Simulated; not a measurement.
# B2Ru2Zr2, a composed functional: a self-consistent calculation at fixed positions

Program: an electronic-structure code (development build), plane waves with its own PAW datasets. The cell is a known structure type with other elements put in, then strained and with its atoms displaced. It was generated, and needn't be a real material.

## Input

Lengths are in Å, energies in eV and positions fractional. Keys for the starting density, mixing and convergence are left out.

```yaml
crystal:
  lattice:
    - [3.61463, -0.032012, 0.028522]
    - [1.85634, -5.00395, -0.047614]
    - [-0.034418, -0.048754, -4.23143]
  atoms:
    - { symbol: B, position: [0.204272, 0.585656, 0.766455] }
    - { symbol: B, position: [0.791032, 0.443427, 0.245276] }
    - { symbol: Ru, position: [0.560008, 0.860474, 0.763429] }
    - { symbol: Ru, position: [0.408274, 0.1276, 0.259215] }
    - { symbol: Zr, position: [0.871151, 0.280518, 0.734273] }
    - { symbol: Zr, position: [0.14977, 0.720209, 0.254351] }
kpoints:
  mp_grid: { grid: [5, 4, 4], shift: [0.5, 0.0, 0.0] }
magnetization:
  spin_polarized: false
scf:
  occupations: { method: fermi_dirac }
  lower_state_search: "off"
hamiltonian:
  pseudopotentials: { kind: paw }
  xc:
    exchange: { pbe: { weight: 1.0, kappa: 0.965, mu: 0.1312 } }
    correlation: { pbe: { weight: 1.0, beta: 0.0527 } }
basis:
  ecutwfc: 420
```

## Result

- Free energy: -20210.4759 eV per cell, -3368.4126 eV per atom (its zero depends on the PAW datasets)
- Energy extrapolated to zero smearing: -20210.4032 eV per cell
- Valence electrons: 62
- k-points at the start of the run: 42
- Spin: not polarised

Electrons near each atom are the smooth valence density's integral over a sphere (radii in Å: B 1.15, Ru 1.40, Zr 1.40). The spheres may overlap, only waves up to 11 Å⁻¹ are summed, and the values aren't ionic charges.

| Atom | Electrons |
|---|---|
| B 1 | 3.04 |
| B 2 | 3.00 |
| Ru 3 | 15.58 |
| Ru 4 | 15.52 |
| Zr 5 | 10.54 |
| Zr 6 | 10.68 |

Long-wave Fourier components of the smooth valence density, as its integral over the cell times exp(-iG·r), in electrons:

| h k l | d, Å | Re | Im |
|---|---|---|---|
| 0 1 0 | 4.986 | 10.0 | 1.06 |
| 0 0 1 | 4.230 | -0.47 | -0.10 |
| 1 1 0 | 3.418 | -10.7 | -3.41 |
| 1 0 0 | 3.377 | -9.28 | -2.50 |
| 0 1 1 | 3.265 | -3.74 | 1.15 |
| 0 1 -1 | 3.188 | 4.02 | 2.09 |
| 1 0 -1 | 2.670 | 12.8 | 0.43 |
| 1 1 -1 | 2.668 | -12.2 | -0.48 |
| 1 1 1 | 2.649 | 11.0 | 0.39 |
| 1 0 1 | 2.610 | -13.8 | -0.06 |
| 0 2 0 | 2.493 | -9.11 | -0.33 |
| 1 2 0 | 2.470 | -14.8 | -0.24 |
| 1 -1 0 | 2.424 | -12.8 | 0.12 |
| 0 2 1 | 2.171 | -14.4 | -0.37 |

This state isn't known to be the ground state.
